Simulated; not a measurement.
# Mg6Se6, PBE: a self-consistent calculation at fixed positions

Program: an electronic-structure code (development build), plane waves with its own PAW datasets. The cell is a slab in vacuum. It was generated, and needn't be a real material.

## Input

Lengths are in Å, energies in eV and positions fractional. Keys for the starting density, mixing and convergence are left out.

```yaml
crystal:
  lattice:
    - [3.856154, 0.0, 0.0]
    - [1.954081, -3.327724, 0.0]
    - [0.0, 0.0, 31.89538573]
  atoms:
    - { symbol: Mg, position: [0.099029, 0.113473, 0.23219306] }
    - { symbol: Mg, position: [0.335863, 0.456261, 0.32648146] }
    - { symbol: Mg, position: [0.725041, 0.711225, 0.42970886] }
    - { symbol: Mg, position: [0.088816, 0.995962, 0.52734324] }
    - { symbol: Mg, position: [0.446435, 0.347026, 0.62401023] }
    - { symbol: Mg, position: [0.72959, 0.671597, 0.71193205] }
    - { symbol: Se, position: [0.711346, 0.713616, 0.27257994] }
    - { symbol: Se, position: [0.073282, 0.998904, 0.3696381] }
    - { symbol: Se, position: [0.731895, 0.258785, 0.47537126] }
    - { symbol: Se, position: [0.723404, 0.750228, 0.57201457] }
    - { symbol: Se, position: [0.11879, 0.052269, 0.66661257] }
    - { symbol: Se, position: [0.416301, 0.46656, 0.76780695] }
kpoints:
  mp_grid: { grid: [5, 5, 1], shift: [0.0, 0.5, 0.0] }
magnetization:
  spin_polarized: false
scf:
  occupations: { method: fermi_dirac }
hamiltonian:
  pseudopotentials: { kind: paw }
  xc: pbe
basis:
  ecutwfc: 420
```

## Result

- Free energy: -44365.6407 eV per cell, -3697.1367 eV per atom (its zero depends on the PAW datasets)
- Energy extrapolated to zero smearing: -44365.5759 eV per cell
- Valence electrons: 156
- k-points at the start of the run: 13
- Spin: not polarised

Electrons near each atom are the smooth valence density's integral over a sphere (radii in Å: Mg 1.40, Se 1.40). The spheres may overlap, only waves up to 11 Å⁻¹ are summed, and the values aren't ionic charges.

| Atom | Electrons |
|---|---|
| Mg 1 | 8.98 |
| Mg 2 | 9.10 |
| Mg 3 | 9.05 |
| Mg 4 | 9.48 |
| Mg 5 | 9.04 |
| Mg 6 | 9.05 |
| Se 7 | 15.26 |
| Se 8 | 15.21 |
| Se 9 | 15.44 |
| Se 10 | 15.25 |
| Se 11 | 15.31 |
| Se 12 | 14.77 |

Long-wave Fourier components of the smooth valence density, as its integral over the cell times exp(-iG·r), in electrons:

| h k l | d, Å | Re | Im |
|---|---|---|---|
| 0 0 1 | 31.895 | -81.1 | 2.17 |
| 0 0 2 | 15.948 | -23.0 | -1.74 |
| 0 0 3 | 10.632 | 20.2 | 3.26 |
| 0 0 4 | 7.974 | 19.0 | -3.73 |
| 0 0 5 | 6.379 | -5.37 | -2.57 |
| 0 0 6 | 5.316 | -10.7 | 4.57 |
| 0 0 7 | 4.556 | -8.95 | 4.06 |
| 0 0 8 | 3.987 | 10.7 | -2.69 |
| 0 0 9 | 3.544 | 16.3 | -16.6 |
| 1 1 0 | 3.348 | 13.7 | -18.2 |
| 1 1 1 | 3.330 | -18.7 | 14.8 |
| 1 1 -1 | 3.330 | -0.57 | 4.26 |
| 0 1 0 | 3.328 | 4.49 | 6.24 |
| 1 0 0 | 3.325 | 2.32 | 13.3 |

This state isn't known to be the ground state.
